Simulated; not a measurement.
# Co3Se3, a composed functional: a self-consistent calculation at fixed positions

Program: an electronic-structure code (development build), plane waves with its own PAW datasets. The cell is a known structure type with other elements put in, at an estimated volume. It was generated, and needn't be a real material. It carries a charge of +1 e.

## Input

Lengths are in Å, energies in eV and positions fractional. Keys for the starting density, mixing and convergence are left out.

```yaml
crystal:
  lattice:
    - [5.854202, 0.0, 0.0]
    - [-2.621271, 5.234559, 0.0]
    - [0.61166, 0.990357, 3.063886]
  atoms:
    - { symbol: Co, position: [0.0, 0.33, 0.0], spin: 3.0 }
    - { symbol: Co, position: [0.67, 0.67, 0.33], spin: -3.0 }
    - { symbol: Co, position: [0.33, 0.0, 0.0], spin: 3.0 }
    - { symbol: Se, position: [0.27, 0.27, 0.43] }
    - { symbol: Se, position: [0.73, 0.0, 0.7] }
    - { symbol: Se, position: [0.0, 0.73, 0.7] }
kpoints:
  mp_grid: { grid: [4, 4, 6], shift: [0.0, 0.0, 0.0] }
magnetization:
  spin_polarized: true
scf:
  occupations: { method: methfessel_paxton, width: 0.0108 }
hamiltonian:
  pseudopotentials: { kind: paw }
  xc: { exchange: rpw86, correlation: lda }
total_charge: 1
basis:
  ecutwfc: 420
```

## Result

- Free energy: -32177.4206 eV per cell, -5362.9034 eV per atom (its zero depends on the PAW datasets)
- Energy extrapolated to zero smearing: -32177.4206 eV per cell
- Valence electrons: 98
- k-points at the start of the run: 34
- Spin: collinear
- Total spin moment of the cell: about 1.0 μB

Electrons near each atom are the smooth valence density's integral over a sphere (radii in Å: Co 1.39, Se 1.40). The spheres may overlap, only waves up to 11 Å⁻¹ are summed, and the values aren't ionic charges. The spin moments are the program's own, from other spheres that don't overlap.

| Atom | Electrons | Spin moment, μB |
|---|---|---|
| Co 1 | 16.70 | 0.87 |
| Co 2 | 16.70 | -0.82 |
| Co 3 | 16.70 | 0.87 |
| Se 4 | 15.30 | 0.00 |
| Se 5 | 15.30 | 0.00 |
| Se 6 | 15.30 | 0.00 |

Long-wave Fourier components of the smooth valence density, as the integral over the cell of the density times exp(-iG·r), in electrons:

| h k l | d, Å | Re | Im |
|---|---|---|---|
| 0 1 0 | 4.981 | 10.7 | 0.00 |
| 1 0 0 | 4.981 | 10.7 | 0.00 |
| 1 -1 0 | 4.981 | 10.7 | 0.00 |
| 0 0 1 | 3.064 | 2.65 | 5.10 |
| 1 0 1 | 3.064 | 2.65 | 5.09 |
| 0 1 1 | 3.064 | 2.65 | 5.09 |
| 1 1 0 | 2.876 | -31.4 | -8.42 |
| 2 -1 0 | 2.876 | -31.4 | 8.41 |
| 1 -2 0 | 2.876 | -31.4 | -8.41 |
| 1 -1 -1 | 2.610 | -25.0 | 16.9 |
| 1 -1 1 | 2.610 | -25.0 | -16.9 |
| 1 1 1 | 2.610 | -25.0 | -16.9 |
| 0 2 0 | 2.490 | -9.85 | 0.00 |
| 2 0 0 | 2.490 | -9.85 | 0.00 |

This state isn't known to be the ground state.
